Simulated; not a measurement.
# KTaSi3, a composed functional: a self-consistent calculation at fixed positions

Program: an electronic-structure code (development build), plane waves with its own PAW datasets. The cell is a known structure type with other elements put in, at an estimated volume. It was generated, and needn't be a real material.

## Input

Lengths are in Å, energies in eV and positions fractional. Keys for the starting density, mixing and convergence are left out.

```yaml
crystal:
  lattice:
    - [4.401304, 0.0, 0.0]
    - [0.0, 4.401304, 0.0]
    - [0.0, 0.0, 4.401304]
  atoms:
    - { symbol: K, position: [0.0, 0.0, 0.0] }
    - { symbol: Ta, position: [0.5, 0.5, 0.5] }
    - { symbol: Si, position: [0.5, 0.5, 0.0] }
    - { symbol: Si, position: [0.0, 0.5, 0.5] }
    - { symbol: Si, position: [0.5, 0.0, 0.5] }
kpoints:
  mp_grid: { grid: [4, 4, 4], shift: [0.5, 0.5, 0.5] }
magnetization:
  spin_polarized: false
scf:
  occupations: { method: cold, width: 0.0193 }
  lower_state_search: "off"
hamiltonian:
  pseudopotentials: { kind: paw }
  xc: { exchange: { b88: 0.62, rpw86: 0.38 }, correlation: lyp }
basis:
  ecutwfc: 420
```

## Result

- Free energy: -13441.1020 eV per cell, -2688.2204 eV per atom (its zero depends on the PAW datasets)
- Energy extrapolated to zero smearing: -13441.1020 eV per cell
- Valence electrons: 34
- k-points at the start of the run: 4
- Spin: not polarised

Electrons near each atom are the smooth valence density's integral over a sphere (radii in Å: K 1.40, Ta 1.40, Si 1.40). The spheres may overlap, only waves up to 11 Å⁻¹ are summed, and the values aren't ionic charges.

| Atom | Electrons |
|---|---|
| K 1 | 8.04 |
| Ta 2 | 12.81 |
| Si 3 | 3.92 |
| Si 4 | 3.92 |
| Si 5 | 3.92 |

Long-wave Fourier components of the smooth valence density, as its integral over the cell times exp(-iG·r), in electrons:

| h k l | d, Å | Re | Im |
|---|---|---|---|
| 0 0 1 | 4.401 | -5.22 | 0.00 |
| 0 1 0 | 4.401 | -5.22 | 0.00 |
| 1 0 0 | 4.401 | -5.22 | 0.00 |
| 0 1 1 | 3.112 | 11.2 | 0.00 |
| 0 1 -1 | 3.112 | 11.2 | 0.00 |
| 1 0 1 | 3.112 | 11.2 | 0.00 |
| 1 0 -1 | 3.112 | 11.2 | 0.00 |
| 1 1 0 | 3.112 | 11.2 | 0.00 |
| 1 -1 0 | 3.112 | 11.2 | 0.00 |
| 1 1 1 | 2.541 | 0.73 | 0.00 |
| 1 1 -1 | 2.541 | 0.73 | 0.00 |
| 1 -1 1 | 2.541 | 0.73 | 0.00 |
| 1 -1 -1 | 2.541 | 0.73 | 0.00 |
| 0 0 2 | 2.201 | 8.19 | 0.00 |

This state isn't known to be the ground state.
